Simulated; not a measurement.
# MnNbF6Ga, PBE with spin-orbit coupling: a self-consistent calculation at fixed positions

Program: an electronic-structure code (development build), plane waves with its own PAW datasets. The cell is a crystal's, with a point defect. It was generated, and needn't be a real material.

## Input

Lengths are in Å, energies in eV and positions fractional. Keys for the starting density, mixing and convergence are left out.

```yaml
crystal:
  lattice:
    - [5.637478, -0.056748, -0.110404]
    - [-2.867884, 4.897937, 0.045905]
    - [-0.06564, -3.25594, 5.021335]
  atoms:
    - { symbol: Mn, position: [0.523399, 0.021705, 0.504836] }
    - { symbol: Nb, position: [0.986192, 0.981604, 0.981287] }
    - { symbol: F, position: [0.326346, 0.504477, 0.241949] }
    - { symbol: F, position: [0.751142, 0.094244, 0.242495] }
    - { symbol: F, position: [0.149242, 0.900113, 0.25832] }
    - { symbol: F, position: [0.668502, 0.531039, 0.760881] }
    - { symbol: F, position: [0.238252, 0.905431, 0.772187] }
    - { symbol: F, position: [0.854613, 0.113033, 0.747412] }
    - { symbol: Ga, position: [0.740595, 0.437571, 0.193333] }
kpoints:
  mp_grid: { grid: [4, 5, 4], shift: [0.0, 0.0, 0.0] }
magnetization:
  noncollinear: true
  spin_orbit: true
scf:
  occupations: { method: cold, width: 0.2777 }
hamiltonian:
  pseudopotentials: { kind: paw_fr }
  xc: pbe
total_charge: 1
basis:
  ecutwfc: 420
```

## Result

- Free energy: -17092.0527 eV per cell, -1899.1170 eV per atom (its zero depends on the PAW datasets)
- Energy extrapolated to zero smearing: -17092.0487 eV per cell
- Valence electrons: 82
- k-points at the start of the run: 42
- Spin: spinor wavefunctions, with every site's spin moment under 0.01 μB

Electrons near each atom are the smooth valence density's integral over a sphere (radii in Å: Mn 1.40, Nb 1.40, F 0.96, Ga 1.40). The spheres may overlap, only waves up to 11 Å⁻¹ are summed, and the values aren't ionic charges.

| Atom | Electrons |
|---|---|
| Mn 1 | 14.02 |
| Nb 2 | 11.23 |
| F 3 | 6.65 |
| F 4 | 6.69 |
| F 5 | 6.66 |
| F 6 | 6.70 |
| F 7 | 6.66 |
| F 8 | 6.66 |
| Ga 9 | 11.60 |

Long-wave Fourier components of the smooth valence density, as its integral over the cell times exp(-iG·r), in electrons:

| h k l | d, Å | Re | Im |
|---|---|---|---|
| 0 0 1 | 5.012 | 2.19 | -8.87 |
| 1 -1 0 | 4.721 | -6.77 | -9.59 |
| 0 1 -1 | 4.638 | -2.65 | -8.91 |
| 1 0 0 | 4.555 | -1.67 | 13.0 |
| 1 0 -1 | 4.134 | 18.3 | 0.66 |
| 0 1 0 | 4.079 | 18.2 | -3.60 |
| 1 -1 1 | 4.058 | 17.9 | 0.94 |
| 1 -1 -1 | 3.034 | 16.4 | -8.02 |
| 0 1 -2 | 2.982 | 20.3 | -6.14 |
| 1 0 1 | 2.917 | 16.6 | 3.24 |
| 1 -2 1 | 2.837 | 11.4 | -4.78 |
| 2 -1 0 | 2.817 | 11.7 | -3.61 |
| 1 1 -1 | 2.788 | 9.59 | -0.99 |
| 1 0 -2 | 2.596 | -11.9 | -6.92 |

A later search on this cell and these settings reached a state 381 meV per atom lower, so the state above isn't the ground state.
